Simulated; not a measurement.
# Mn2W2O8, PBE +U: a self-consistent calculation at fixed positions

Program: an electronic-structure code (development build), plane waves with its own PAW datasets. The cell matches entry 9013908 of the Crystallography Open Database, at 1.028 times its volume per atom.

## Input

Lengths are in Å, energies in eV and positions fractional. Keys for the starting density, mixing and convergence are left out.

```yaml
crystal:
  lattice:
    - [4.87192608, 0.0, 0.0]
    - [0.0, 5.81377594, 0.0]
    - [-0.10033078, 0.0, 5.04177795]
  atoms:
    - { symbol: Mn, position: [0.5, 0.6849, 0.25], spin: 4.5 }
    - { symbol: Mn, position: [0.5, 0.3151, 0.75], spin: -4.5 }
    - { symbol: W, position: [0.0, 0.18, 0.25], spin: 1.0 }
    - { symbol: W, position: [0.0, 0.82, 0.75], spin: -1.0 }
    - { symbol: O, position: [0.211, 0.102, 0.941] }
    - { symbol: O, position: [0.789, 0.102, 0.559] }
    - { symbol: O, position: [0.789, 0.898, 0.059] }
    - { symbol: O, position: [0.211, 0.898, 0.441] }
    - { symbol: O, position: [0.25, 0.375, 0.392] }
    - { symbol: O, position: [0.75, 0.375, 0.108] }
    - { symbol: O, position: [0.75, 0.625, 0.608] }
    - { symbol: O, position: [0.25, 0.625, 0.892] }
kpoints:
  mp_grid: { grid: [4, 3, 4], shift: [0.0, 0.0, 0.5] }
magnetization:
  spin_polarized: true
scf:
  occupations: { method: gaussian, width: 0.0223 }
hamiltonian:
  pseudopotentials: { kind: paw }
  xc: pbe
  hubbard:
    projectors: all-electron-ortho-atomic
    sites:
      - { species: Mn, l: d, u_eff: 3.26 }
      - { species: W, l: d, u_eff: 1.27 }
basis:
  ecutwfc: 420
```

## Result

- Free energy: -33106.5024 eV per cell, -2758.8752 eV per atom (its zero depends on the PAW datasets)
- Energy extrapolated to zero smearing: -33106.5024 eV per cell
- Valence electrons: 106
- k-points at the start of the run: 16
- Spin: collinear
- Total spin moment of the cell: about 0.0 μB

Electrons near each atom are the smooth valence density's integral over a sphere (radii in Å: Mn 1.40, W 1.40, O 0.95). The spheres may overlap, only waves up to 11 Å⁻¹ are summed, and the values aren't ionic charges. The spin moments are the program's own, from other spheres that don't overlap.

| Atom | Electrons | Spin moment, μB |
|---|---|---|
| Mn 1 | 14.01 | 4.16 |
| Mn 2 | 14.01 | -4.16 |
| W 3 | 13.45 | -0.02 |
| W 4 | 13.45 | 0.02 |
| O 5 | 5.77 | -0.01 |
| O 6 | 5.77 | -0.01 |
| O 7 | 5.77 | 0.01 |
| O 8 | 5.77 | 0.01 |
| O 9 | 5.77 | 0.00 |
| O 10 | 5.77 | 0.00 |
| O 11 | 5.77 | 0.00 |
| O 12 | 5.77 | 0.00 |

Long-wave Fourier components of the smooth valence density, as its integral over the cell times exp(-iG·r), in electrons:

| h k l | d, Å | Re | Im |
|---|---|---|---|
| 0 1 0 | 5.814 | 1.22 | 0.00 |
| 1 0 0 | 4.871 | 0.78 | 0.00 |
| 0 1 1 | 3.809 | 0.63 | 0.00 |
| 0 1 -1 | 3.809 | -0.63 | 0.00 |
| 1 1 0 | 3.734 | 20.3 | 0.00 |
| 1 -1 0 | 3.734 | 20.3 | 0.00 |
| 1 1 -1 | 3.023 | 31.1 | 0.00 |
| 1 -1 -1 | 3.023 | -31.1 | 0.00 |
| 1 1 1 | 2.979 | -30.4 | 0.00 |
| 1 -1 1 | 2.979 | 30.4 | 0.00 |
| 0 2 0 | 2.907 | -17.7 | 0.00 |
| 0 0 2 | 2.521 | -15.0 | 0.00 |
| 0 2 1 | 2.518 | -7.00 | 0.00 |
| 0 2 -1 | 2.518 | 7.00 | 0.00 |

This state isn't known to be the ground state.
